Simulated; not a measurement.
# B16P15, a composed functional: a self-consistent calculation at fixed positions

Program: an electronic-structure code (development build), plane waves with its own PAW datasets. The cell is a crystal's, with a point defect. It was generated, and needn't be a real material.

## Input

Lengths are in Å, energies in eV and positions fractional. Keys for the starting density, mixing and convergence are left out.

```yaml
crystal:
  lattice:
    - [-4.498413, -4.51873, 0.098904]
    - [6.627926, -4.349585, -2.235598]
    - [2.211667, -0.110817, 6.935502]
  atoms:
    - { symbol: B, position: [0.999297, 0.00018, 8.8e-05] }
    - { symbol: B, position: [0.750931, 0.75038, 0.252294] }
    - { symbol: B, position: [0.497019, 0.500975, 0.500023] }
    - { symbol: B, position: [0.998485, 0.506526, 0.493271] }
    - { symbol: B, position: [0.870185, 0.628057, 0.873508] }
    - { symbol: B, position: [0.25019, 0.251833, 0.751735] }
    - { symbol: B, position: [0.747928, 0.252499, 0.745958] }
    - { symbol: B, position: [0.623426, 0.370963, 0.125273] }
    - { symbol: B, position: [0.505954, 0.000611, 0.004816] }
    - { symbol: B, position: [0.372302, 0.125962, 0.370225] }
    - { symbol: B, position: [0.87872, 0.128824, 0.378103] }
    - { symbol: B, position: [0.24819, 0.748182, 0.253363] }
    - { symbol: B, position: [0.12147, 0.873582, 0.62257] }
    - { symbol: B, position: [0.620224, 0.870477, 0.622229] }
    - { symbol: B, position: [0.379666, 0.626287, 0.878209] }
    - { symbol: B, position: [0.119441, 0.374719, 0.120647] }
    - { symbol: P, position: [0.528419, 0.720013, 0.405014] }
    - { symbol: P, position: [0.280689, 0.466223, 0.655598] }
    - { symbol: P, position: [0.650578, 0.590812, 0.030426] }
    - { symbol: P, position: [0.03195, 0.217191, 0.905987] }
    - { symbol: P, position: [0.530925, 0.219837, 0.902093] }
    - { symbol: P, position: [0.408015, 0.342784, 0.280988] }
    - { symbol: P, position: [0.784008, 0.970754, 0.163156] }
    - { symbol: P, position: [0.28304, 0.971525, 0.153187] }
    - { symbol: P, position: [0.158684, 0.098064, 0.530664] }
    - { symbol: P, position: [0.653188, 0.092963, 0.529852] }
    - { symbol: P, position: [0.028573, 0.718602, 0.403999] }
    - { symbol: P, position: [0.909603, 0.843439, 0.787088] }
    - { symbol: P, position: [0.405709, 0.84659, 0.779927] }
    - { symbol: P, position: [0.781237, 0.469537, 0.655288] }
    - { symbol: P, position: [0.153958, 0.596642, 0.028863] }
kpoints:
  mp_grid: { grid: [3, 3, 3], shift: [0.5, 0.5, 0.5] }
magnetization:
  spin_polarized: false
scf:
  occupations: { method: fermi_dirac }
  lower_state_search: "off"
hamiltonian:
  pseudopotentials: { kind: paw }
  xc: { exchange: r2scan, correlation: pbe }
basis:
  ecutwfc: 500
```

## Result

- Free energy: -13905.0033 eV per cell, -448.5485 eV per atom (its zero depends on the PAW datasets)
- Energy extrapolated to zero smearing: -13904.9464 eV per cell
- Valence electrons: 123
- k-points at the start of the run: 14
- Spin: not polarised

Electrons near each atom are the smooth valence density's integral over a sphere (radii in Å: B 1.15, P 1.39). The spheres may overlap, only waves up to 11 Å⁻¹ are summed, and the values aren't ionic charges.

| Atom | Electrons |
|---|---|
| B 1 | 3.38 |
| B 2 | 3.34 |
| B 3 | 3.34 |
| B 4 | 2.98 |
| B 5 | 3.37 |
| B 6 | 3.40 |
| B 7 | 3.35 |
| B 8 | 3.05 |
| B 9 | 3.33 |
| B 10 | 3.40 |
| B 11 | 2.93 |
| B 12 | 3.34 |
| B 13 | 3.29 |
| B 14 | 3.33 |
| B 15 | 3.32 |
| B 16 | 2.92 |
| P 17 | 5.32 |
| P 18 | 5.24 |
| P 19 | 5.26 |
| P 20 | 5.27 |
| P 21 | 5.27 |
| P 22 | 5.25 |
| P 23 | 5.26 |
| P 24 | 5.27 |
| P 25 | 5.25 |
| P 26 | 5.22 |
| P 27 | 5.38 |
| P 28 | 5.30 |
| P 29 | 5.24 |
| P 30 | 5.25 |
| P 31 | 5.23 |

Long-wave Fourier components of the smooth valence density, as its integral over the cell times exp(-iG·r), in electrons:

| h k l | d, Å | Re | Im |
|---|---|---|---|
| 0 1 0 | 8.066 | 2.35 | 3.37 |
| 0 0 1 | 7.142 | 0.72 | 3.74 |
| 1 0 0 | 6.133 | -3.40 | -2.20 |
| 0 1 -1 | 5.471 | -3.23 | 1.52 |
| 1 -1 0 | 5.441 | 3.52 | -1.78 |
| 0 1 1 | 5.232 | 2.60 | -2.69 |
| 1 0 -1 | 5.175 | 2.48 | -2.34 |
| 1 -1 -1 | 4.658 | 0.68 | 2.77 |
| 1 1 0 | 4.466 | -0.04 | 3.10 |
| 1 0 1 | 4.263 | -0.93 | 2.60 |
| 1 1 -1 | 4.105 | -2.63 | -0.57 |
| 1 -1 1 | 4.060 | -1.38 | -2.17 |
| 0 2 0 | 4.033 | 0.48 | -2.81 |
| 1 -2 0 | 3.735 | -0.48 | 2.76 |

This state isn't known to be the ground state.
